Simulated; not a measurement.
# Au6Ge2Sr2, PBE: a self-consistent calculation at fixed positions

Program: an electronic-structure code (development build), plane waves with its own PAW datasets. The cell is strained, with displaced atoms. It was generated, and needn't be a real material.

## Input

Lengths are in Å, energies in eV and positions fractional. Keys for the starting density, mixing and convergence are left out.

```yaml
crystal:
  lattice:
    - [6.234828, -0.18049, 0.252751]
    - [-0.18049, 6.345106, -0.13883]
    - [0.222261, -0.122083, 5.689018]
  atoms:
    - { symbol: Au, position: [0.038566, 0.497693, 0.492269] }
    - { symbol: Au, position: [0.967175, 0.014184, 0.469363] }
    - { symbol: Au, position: [0.46896, 0.997313, 0.491476] }
    - { symbol: Au, position: [0.475134, 0.449309, 0.511955] }
    - { symbol: Au, position: [0.288517, 0.271598, 0.773685] }
    - { symbol: Au, position: [0.714468, 0.747574, 0.221217] }
    - { symbol: Ge, position: [0.252581, 0.342965, 0.265524] }
    - { symbol: Ge, position: [0.756573, 0.74429, 0.79386] }
    - { symbol: Sr, position: [0.271427, 0.757471, 0.959627] }
    - { symbol: Sr, position: [0.798787, 0.286291, 0.976523] }
kpoints:
  mp_grid: { grid: [3, 3, 3], shift: [0.5, 0.5, 0.5] }
magnetization:
  spin_polarized: false
scf:
  occupations: { method: fermi_dirac }
  lower_state_search: "off"
hamiltonian:
  pseudopotentials: { kind: paw }
  xc: pbe
basis:
  ecutwfc: 420
```

## Result

- Free energy: -94572.1394 eV per cell, -9457.2139 eV per atom (its zero depends on the PAW datasets)
- Energy extrapolated to zero smearing: -94572.0827 eV per cell
- Valence electrons: 162
- k-points at the start of the run: 14
- Spin: not polarised

Electrons near each atom are the smooth valence density's integral over a sphere (radii in Å: Au 1.40, Ge 1.40, Sr 1.40). The spheres may overlap, only waves up to 11 Å⁻¹ are summed, and the values aren't ionic charges.

| Atom | Electrons |
|---|---|
| Au 1 | 18.22 |
| Au 2 | 17.77 |
| Au 3 | 17.89 |
| Au 4 | 18.63 |
| Au 5 | 18.42 |
| Au 6 | 17.98 |
| Ge 7 | 14.13 |
| Ge 8 | 12.91 |
| Sr 9 | 8.04 |
| Sr 10 | 8.02 |

Long-wave Fourier components of the smooth valence density, as its integral over the cell times exp(-iG·r), in electrons:

| h k l | d, Å | Re | Im |
|---|---|---|---|
| 0 1 0 | 6.333 | -10.6 | -4.24 |
| 1 0 0 | 6.213 | -6.42 | -6.67 |
| 0 0 1 | 5.672 | -42.9 | -0.86 |
| 1 -1 0 | 4.562 | 37.9 | 11.2 |
| 1 0 1 | 4.361 | 7.98 | 6.97 |
| 1 1 0 | 4.318 | -38.2 | 12.7 |
| 0 1 -1 | 4.312 | -9.68 | 10.4 |
| 0 1 1 | 4.144 | 6.31 | 10.3 |
| 1 0 -1 | 4.036 | -6.34 | 13.3 |
| 1 -1 1 | 3.714 | 7.37 | -3.18 |
| 1 1 1 | 3.481 | 3.09 | -11.1 |
| 1 -1 -1 | 3.415 | -14.7 | -1.54 |
| 1 1 -1 | 3.392 | 5.96 | -12.2 |
| 0 2 0 | 3.167 | -0.63 | 19.9 |

This state isn't known to be the ground state.
